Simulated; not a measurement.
# Pd8Co8O16, a composed functional: a self-consistent calculation at fixed positions

Program: an electronic-structure code (development build), plane waves with its own PAW datasets. The cell is strained, with displaced atoms. It was generated, and needn't be a real material.

## Input

Lengths are in Å, energies in eV and positions fractional. Keys for the starting density, mixing and convergence are left out.

```yaml
crystal:
  lattice:
    - [5.912976, 1.385702, -6.066412]
    - [-3.130049, 5.10661, 0.095982]
    - [2.451408, 3.128682, 5.682677]
  atoms:
    - { symbol: Pd, position: [0.998048, 0.992381, 0.996707] }
    - { symbol: Pd, position: [0.005332, 0.50178, 0.004078] }
    - { symbol: Pd, position: [0.2511, 0.247036, 0.25267] }
    - { symbol: Pd, position: [0.255115, 0.75044, 0.2485] }
    - { symbol: Pd, position: [0.498271, 0.500329, 0.497081] }
    - { symbol: Pd, position: [0.497866, 0.999234, 0.497032] }
    - { symbol: Pd, position: [0.74787, 0.756099, 0.748884] }
    - { symbol: Pd, position: [0.75359, 0.251605, 0.751151] }
    - { symbol: Co, position: [0.12281, 0.374214, 0.620666] }
    - { symbol: Co, position: [0.11761, 0.872313, 0.630165] }
    - { symbol: Co, position: [0.37338, 0.625097, 0.869709] }
    - { symbol: Co, position: [0.378512, 0.122398, 0.880277] }
    - { symbol: Co, position: [0.621117, 0.870895, 0.124651] }
    - { symbol: Co, position: [0.629646, 0.379059, 0.127379] }
    - { symbol: Co, position: [0.869919, 0.115306, 0.367343] }
    - { symbol: Co, position: [0.874805, 0.629751, 0.371582] }
    - { symbol: O, position: [0.109268, 0.16578, 0.445829] }
    - { symbol: O, position: [0.104261, 0.663558, 0.445315] }
    - { symbol: O, position: [0.357539, 0.409735, 0.699051] }
    - { symbol: O, position: [0.361396, 0.913694, 0.695962] }
    - { symbol: O, position: [0.614646, 0.675427, 0.94502] }
    - { symbol: O, position: [0.604795, 0.168911, 0.942595] }
    - { symbol: O, position: [0.860805, 0.914116, 0.194242] }
    - { symbol: O, position: [0.861622, 0.418229, 0.1894] }
    - { symbol: O, position: [0.133786, 0.576081, 0.801312] }
    - { symbol: O, position: [0.135377, 0.089075, 0.799715] }
    - { symbol: O, position: [0.391959, 0.823853, 0.057068] }
    - { symbol: O, position: [0.383748, 0.32896, 0.061437] }
    - { symbol: O, position: [0.632809, 0.082092, 0.300522] }
    - { symbol: O, position: [0.638079, 0.584363, 0.30846] }
    - { symbol: O, position: [0.892143, 0.343082, 0.55279] }
    - { symbol: O, position: [0.891907, 0.833134, 0.552552] }
kpoints:
  mp_grid: { grid: [3, 3, 3], shift: [0.0, 0.0, 0.0] }
magnetization:
  spin_polarized: false
scf:
  occupations: { method: gaussian, width: 0.0117 }
  lower_state_search: "off"
hamiltonian:
  pseudopotentials: { kind: paw }
  xc:
    exchange: { pbe: { weight: 1.0, kappa: 1.138, mu: 0.1398 } }
    correlation: pbesol
basis:
  ecutwfc: 420
```

## Result

- Free energy: -105170.6377 eV per cell, -3286.5824 eV per atom (its zero depends on the PAW datasets)
- Energy extrapolated to zero smearing: -105170.6371 eV per cell
- Valence electrons: 376
- k-points at the start of the run: 14
- Spin: not polarised

Electrons near each atom are the smooth valence density's integral over a sphere (radii in Å: Pd 1.40, Co 1.39, O 0.95). The spheres may overlap, only waves up to 11 Å⁻¹ are summed, and the values aren't ionic charges.

| Atom | Electrons |
|---|---|
| Pd 1 | 17.56 |
| Pd 2 | 17.61 |
| Pd 3 | 17.63 |
| Pd 4 | 17.51 |
| Pd 5 | 17.54 |
| Pd 6 | 17.57 |
| Pd 7 | 17.55 |
| Pd 8 | 17.46 |
| Co 9 | 18.10 |
| Co 10 | 17.90 |
| Co 11 | 17.81 |
| Co 12 | 17.84 |
| Co 13 | 17.99 |
| Co 14 | 17.76 |
| Co 15 | 17.76 |
| Co 16 | 18.05 |
| O 17 | 5.71 |
| O 18 | 5.71 |
| O 19 | 5.71 |
| O 20 | 5.71 |
| O 21 | 5.73 |
| O 22 | 5.72 |
| O 23 | 5.75 |
| O 24 | 5.72 |
| O 25 | 5.73 |
| O 26 | 5.73 |
| O 27 | 5.75 |
| O 28 | 5.71 |
| O 29 | 5.73 |
| O 30 | 5.74 |
| O 31 | 5.71 |
| O 32 | 5.74 |

Long-wave Fourier components of the smooth valence density, as its integral over the cell times exp(-iG·r), in electrons:

| h k l | d, Å | Re | Im |
|---|---|---|---|
| 1 0 0 | 8.134 | 0.19 | 0.39 |
| 0 0 1 | 6.603 | 0.48 | -1.62 |
| 1 0 -1 | 5.803 | -41.3 | -1.77 |
| 0 1 0 | 5.748 | 0.72 | 2.90 |
| 1 -1 0 | 5.176 | 0.67 | 1.00 |
| 1 -1 -1 | 4.801 | -0.85 | 0.07 |
| 0 1 1 | 4.731 | 0.83 | 0.73 |
| 1 0 1 | 4.642 | 0.25 | 2.17 |
| 1 1 0 | 4.326 | -2.37 | 1.68 |
| 2 0 0 | 4.067 | 2.71 | 1.42 |
| 0 1 -1 | 4.025 | 0.45 | 0.11 |
| 2 0 -1 | 3.872 | -2.98 | -1.50 |
| 2 -1 -1 | 3.719 | -0.93 | 1.32 |
| 2 -1 0 | 3.661 | 2.24 | -0.21 |

This state isn't known to be the ground state.
